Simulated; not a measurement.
# Fe2S2, r2SCAN: a self-consistent calculation at fixed positions

Program: an electronic-structure code (development build), plane waves with its own PAW datasets. The cell is a known structure type with other elements put in, at an estimated volume. It was generated, and needn't be a real material.

## Input

Lengths are in Å, energies in eV and positions fractional. Keys for the starting density, mixing and convergence are left out.

```yaml
crystal:
  lattice:
    - [2.59137531, 2.59137531, 0.0]
    - [-2.59137531, 2.59137531, 0.0]
    - [0.0, 0.0, 5.18275063]
  atoms:
    - { symbol: Fe, position: [0.0, 0.0, 0.0], spin: 4.0 }
    - { symbol: Fe, position: [0.5, 0.5, 0.5], spin: 4.0 }
    - { symbol: S, position: [0.0, 0.0, 0.5] }
    - { symbol: S, position: [0.5, 0.5, 0.0] }
kpoints:
  mp_grid: { grid: [5, 5, 4], shift: [0.5, 0.5, 0.5] }
magnetization:
  spin_polarized: true
scf:
  occupations: { method: gaussian, width: 0.0145 }
hamiltonian:
  pseudopotentials: { kind: paw }
  xc: r2scan
basis:
  ecutwfc: 500
```

## Result

- Free energy: -10784.5433 eV per cell, -2696.1358 eV per atom (its zero depends on the PAW datasets)
- Energy extrapolated to zero smearing: -10784.5433 eV per cell
- Valence electrons: 44
- k-points at the start of the run: 50 (the crystal's symmetry wasn't imposed)
- Spin: collinear
- Total spin moment of the cell: about 8.0 μB

Electrons near each atom are the smooth valence density's integral over a sphere (radii in Å: Fe 1.40, S 1.32). The spheres may overlap, only waves up to 11 Å⁻¹ are summed, and the values aren't ionic charges. The spin moments are the program's own, from other spheres that don't overlap.

| Atom | Electrons | Spin moment, μB |
|---|---|---|
| Fe 1 | 14.95 | 3.60 |
| Fe 2 | 14.95 | 3.60 |
| S 3 | 5.44 | 0.23 |
| S 4 | 5.44 | 0.23 |

Long-wave Fourier components of the smooth valence density, as the integral over the cell of the density times exp(-iG·r), in electrons:

| h k l | d, Å | Re | Im |
|---|---|---|---|
| 0 1 1 | 2.992 | 17.2 | 0.00 |
| 0 1 -1 | 2.992 | 17.3 | 0.00 |
| 1 0 1 | 2.992 | 17.3 | 0.00 |
| 1 0 -1 | 2.992 | 17.3 | 0.00 |
| 0 0 2 | 2.591 | 24.6 | 0.00 |
| 1 -1 0 | 2.591 | 24.6 | 0.00 |
| 1 1 0 | 2.591 | 24.6 | 0.00 |
| 1 1 -1 | 2.318 | 0.18 | 0.00 |
| 1 -1 1 | 2.318 | -0.18 | 0.00 |
| 1 0 2 | 2.116 | -0.12 | 0.00 |
| 1 0 -2 | 2.116 | 0.12 | 0.00 |
| 1 -1 2 | 1.832 | 16.6 | 0.00 |
| 1 -1 -2 | 1.832 | 16.3 | 0.00 |
| 1 1 2 | 1.832 | 16.3 | 0.00 |

This state isn't known to be the ground state.
